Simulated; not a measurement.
# La2I8, PBE: a self-consistent calculation at fixed positions

Program: an electronic-structure code (development build), plane waves with its own PAW datasets. The cell is a known structure type with other elements put in, then strained and with its atoms displaced. It was generated, and needn't be a real material.

## Input

Lengths are in Å, energies in eV and positions fractional. Keys for the starting density, mixing and convergence are left out.

```yaml
crystal:
  lattice:
    - [-4.783189, 4.728267, 4.271864]
    - [4.859756, -4.848527, 4.493885]
    - [4.794707, 4.860045, -4.407517]
  atoms:
    - { symbol: La, position: [0.005985, 0.995577, 0.992289] }
    - { symbol: La, position: [0.735726, 0.239982, 0.515909] }
    - { symbol: I, position: [0.201813, 0.921781, 0.265206] }
    - { symbol: I, position: [0.669393, 0.878949, 0.228808] }
    - { symbol: I, position: [0.640187, 0.926839, 0.727985] }
    - { symbol: I, position: [0.684192, 0.455322, 0.783125] }
    - { symbol: I, position: [0.555547, 0.337869, 0.221178] }
    - { symbol: I, position: [0.056747, 0.776761, 0.708679] }
    - { symbol: I, position: [0.114933, 0.323243, 0.762266] }
    - { symbol: I, position: [0.07682, 0.34407, 0.281826] }
kpoints:
  mp_grid: { grid: [3, 3, 3], shift: [0.5, 0.0, 0.5] }
magnetization:
  spin_polarized: false
scf:
  occupations: { method: fermi_dirac }
  lower_state_search: "off"
hamiltonian:
  pseudopotentials: { kind: paw }
  xc: pbe
basis:
  ecutwfc: 420
```

## Result

- Free energy: -72609.7442 eV per cell, -7260.9744 eV per atom (its zero depends on the PAW datasets)
- Energy extrapolated to zero smearing: -72609.5763 eV per cell
- Valence electrons: 158
- k-points at the start of the run: 14
- Spin: not polarised

Electrons near each atom are the smooth valence density's integral over a sphere (radii in Å: La 1.40, I 1.40). The spheres may overlap, only waves up to 11 Å⁻¹ are summed, and the values aren't ionic charges.

| Atom | Electrons |
|---|---|
| La 1 | 8.53 |
| La 2 | 8.50 |
| I 3 | 15.20 |
| I 4 | 15.10 |
| I 5 | 15.16 |
| I 6 | 15.23 |
| I 7 | 15.10 |
| I 8 | 15.18 |
| I 9 | 15.16 |
| I 10 | 15.12 |

Long-wave Fourier components of the smooth valence density, as its integral over the cell times exp(-iG·r), in electrons:

| h k l | d, Å | Re | Im |
|---|---|---|---|
| 0 0 1 | 6.811 | -1.36 | 1.00 |
| 1 -1 0 | 6.793 | 1.99 | -1.27 |
| 0 1 -1 | 6.559 | 12.5 | 15.5 |
| 0 1 0 | 6.546 | 11.8 | -12.2 |
| 1 0 -1 | 6.431 | 13.7 | -14.8 |
| 1 0 0 | 6.379 | 13.7 | 15.1 |
| 1 -1 -1 | 4.827 | 17.3 | 0.26 |
| 1 -1 1 | 4.793 | 16.7 | -5.25 |
| 1 1 -1 | 4.381 | 7.35 | 1.08 |
| 1 -2 0 | 3.909 | -11.8 | 13.0 |
| 1 -2 1 | 3.902 | -9.67 | -10.6 |
| 0 1 -2 | 3.885 | -7.66 | 7.82 |
| 0 1 1 | 3.877 | -7.41 | -9.05 |
| 1 0 -2 | 3.867 | -5.98 | -6.79 |

This state isn't known to be the ground state.
